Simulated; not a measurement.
# Sn2S4N4C4, a composed functional: a self-consistent calculation at fixed positions

Program: an electronic-structure code (development build), plane waves with its own PAW datasets. The cell is strained, with displaced atoms. It was generated, and needn't be a real material.

## Input

Lengths are in Å, energies in eV and positions fractional. Keys for the starting density, mixing and convergence are left out.

```yaml
crystal:
  lattice:
    - [4.876411, -0.003253, 0.082929]
    - [-0.322532, 5.620782, -0.249476]
    - [-1.1263, -2.322448, 9.61652]
  atoms:
    - { symbol: Sn, position: [0.685236, 0.182034, 0.241044] }
    - { symbol: Sn, position: [0.318959, 0.814891, 0.756276] }
    - { symbol: S, position: [0.240578, 0.857383, 0.098217] }
    - { symbol: S, position: [0.765238, 0.139939, 0.904533] }
    - { symbol: S, position: [0.116024, 0.279991, 0.622278] }
    - { symbol: S, position: [0.879994, 0.712842, 0.374882] }
    - { symbol: "N", position: [0.367998, 0.411379, 0.149572] }
    - { symbol: "N", position: [0.638417, 0.589669, 0.848833] }
    - { symbol: "N", position: [0.421823, 0.224745, 0.406737] }
    - { symbol: "N", position: [0.575758, 0.778486, 0.595691] }
    - { symbol: C, position: [0.314861, 0.596012, 0.127744] }
    - { symbol: C, position: [0.684457, 0.40172, 0.870919] }
    - { symbol: C, position: [0.296685, 0.244961, 0.498589] }
    - { symbol: C, position: [0.702036, 0.749374, 0.501085] }
kpoints:
  mp_grid: { grid: [4, 4, 2], shift: [0.0, 0.5, 0.5] }
magnetization:
  spin_polarized: false
scf:
  occupations: { method: gaussian, width: 0.1054 }
  lower_state_search: "off"
hamiltonian:
  pseudopotentials: { kind: paw }
  xc: { exchange: { rpw86: 0.78, slater: 0.22 }, correlation: pbesol }
basis:
  ecutwfc: 420
```

## Result

- Free energy: -18219.8030 eV per cell, -1301.4145 eV per atom (its zero depends on the PAW datasets)
- Energy extrapolated to zero smearing: -18219.8030 eV per cell
- Valence electrons: 88
- k-points at the start of the run: 16
- Spin: not polarised

Electrons near each atom are the smooth valence density's integral over a sphere (radii in Å: Sn 1.40, S 1.32, N 1.02, C 1.06). The spheres may overlap, only waves up to 11 Å⁻¹ are summed, and the values aren't ionic charges.

| Atom | Electrons |
|---|---|
| Sn 1 | 12.09 |
| Sn 2 | 12.13 |
| S 3 | 5.66 |
| S 4 | 5.61 |
| S 5 | 5.79 |
| S 6 | 5.76 |
| N 7 | 5.36 |
| N 8 | 5.33 |
| N 9 | 5.48 |
| N 10 | 5.45 |
| C 11 | 4.91 |
| C 12 | 4.82 |
| C 13 | 5.14 |
| C 14 | 5.01 |

Long-wave Fourier components of the smooth valence density, as its integral over the cell times exp(-iG·r), in electrons:

| h k l | d, Å | Re | Im |
|---|---|---|---|
| 0 0 1 | 9.524 | -2.23 | -0.03 |
| 0 1 0 | 5.407 | 1.86 | 0.06 |
| 0 1 -1 | 5.384 | 13.5 | -0.04 |
| 1 0 0 | 4.835 | -19.4 | 0.20 |
| 0 0 2 | 4.762 | -11.9 | -0.47 |
| 1 0 -1 | 4.530 | -8.29 | 0.41 |
| 0 1 1 | 4.227 | -18.4 | -0.02 |
| 0 1 -2 | 4.195 | -6.57 | -0.16 |
| 1 0 1 | 4.122 | 5.61 | 0.13 |
| 1 -1 0 | 3.773 | -6.53 | 0.39 |
| 1 -1 1 | 3.637 | -16.1 | 0.18 |
| 1 0 -2 | 3.610 | 21.3 | -0.58 |
| 1 1 -1 | 3.559 | -3.99 | 0.45 |
| 1 1 0 | 3.456 | 8.27 | -0.35 |

This state isn't known to be the ground state.
